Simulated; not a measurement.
# S4CoMo2, a composed functional: a self-consistent calculation at fixed positions

Program: an electronic-structure code (development build), plane waves with its own PAW datasets. The cell is a crystal's, with a point defect. It was generated, and needn't be a real material.

## Input

Lengths are in Å, energies in eV and positions fractional. Keys for the starting density, mixing and convergence are left out.

```yaml
crystal:
  lattice:
    - [-0.030226, 3.212944, 0.040414]
    - [3.65305, -1.576888, 5.136925]
    - [2.837574, -0.089958, -5.178989]
  atoms:
    - { symbol: S, position: [0.986028, 0.008009, 0.98481] }
    - { symbol: S, position: [0.358881, 0.706764, 0.001846] }
    - { symbol: S, position: [0.649519, 0.271173, 0.969912] }
    - { symbol: S, position: [0.16673, 0.2008, 0.41931] }
    - { symbol: Co, position: [0.895715, 0.779938, 0.549083] }
    - { symbol: Mo, position: [0.26165, 0.518163, 0.320619] }
    - { symbol: Mo, position: [0.772916, 0.49423, 0.710207] }
kpoints:
  mp_grid: { grid: [4, 2, 2], shift: [0, 0, 0] }
magnetization:
  spin_polarized: false
scf:
  occupations: { method: cold, width: 0.0228 }
hamiltonian:
  pseudopotentials: { kind: paw }
  xc:
    exchange: pbe
    correlation: pbe
    exx: { coeff: 0.37, omega: 0.203 }
basis:
  ecutwfc: 420
```

## Result

The hybrid ran on the mesh above. Its free energy and density were then corrected to a 6×3×4 mesh, by adding the change that a PBE run showed between the two meshes.

- Free energy: -18647.7822 eV per cell, -2663.9689 eV per atom (its zero depends on the PAW datasets)
- Valence electrons: 69
- k-points at the start of the run: 12
- Spin: not polarised

Electrons near each atom are the smooth valence density's integral over a sphere (radii in Å: S 1.32, Co 1.39, Mo 1.40). The spheres may overlap, only waves up to 11 Å⁻¹ are summed, and the values aren't ionic charges.

| Atom | Electrons |
|---|---|
| S 1 | 5.48 |
| S 2 | 5.66 |
| S 3 | 5.55 |
| S 4 | 5.62 |
| Co 5 | 17.21 |
| Mo 6 | 12.94 |
| Mo 7 | 13.03 |

Long-wave Fourier components of the smooth valence density, as the integral over the cell of the density times exp(-iG·r), in electrons:

| h k l | d, Å | Re | Im |
|---|---|---|---|
| 0 1 0 | 5.668 | -16.1 | 11.3 |
| 0 0 1 | 5.302 | -12.8 | 4.43 |
| 0 1 -1 | 5.168 | 10.5 | -10.9 |
| 0 1 1 | 3.228 | 0.67 | -10.5 |
| 0 2 -1 | 3.138 | 10.4 | -1.19 |
| 1 -1 0 | 3.094 | 9.56 | -7.22 |
| 1 0 0 | 3.087 | 11.4 | 5.85 |
| 0 1 -2 | 2.950 | 5.49 | 11.1 |
| 1 0 -1 | 2.858 | 6.25 | -7.69 |
| 0 2 0 | 2.834 | -1.19 | 1.06 |
| 1 -1 1 | 2.785 | 5.17 | 7.22 |
| 0 0 2 | 2.651 | 6.53 | -1.99 |
| 0 2 -2 | 2.584 | -25.2 | -4.00 |
| 1 -1 -1 | 2.572 | -24.7 | 5.56 |

This state isn't known to be the ground state. Spin polarisation was switched off, and a magnetic state may lie much lower.
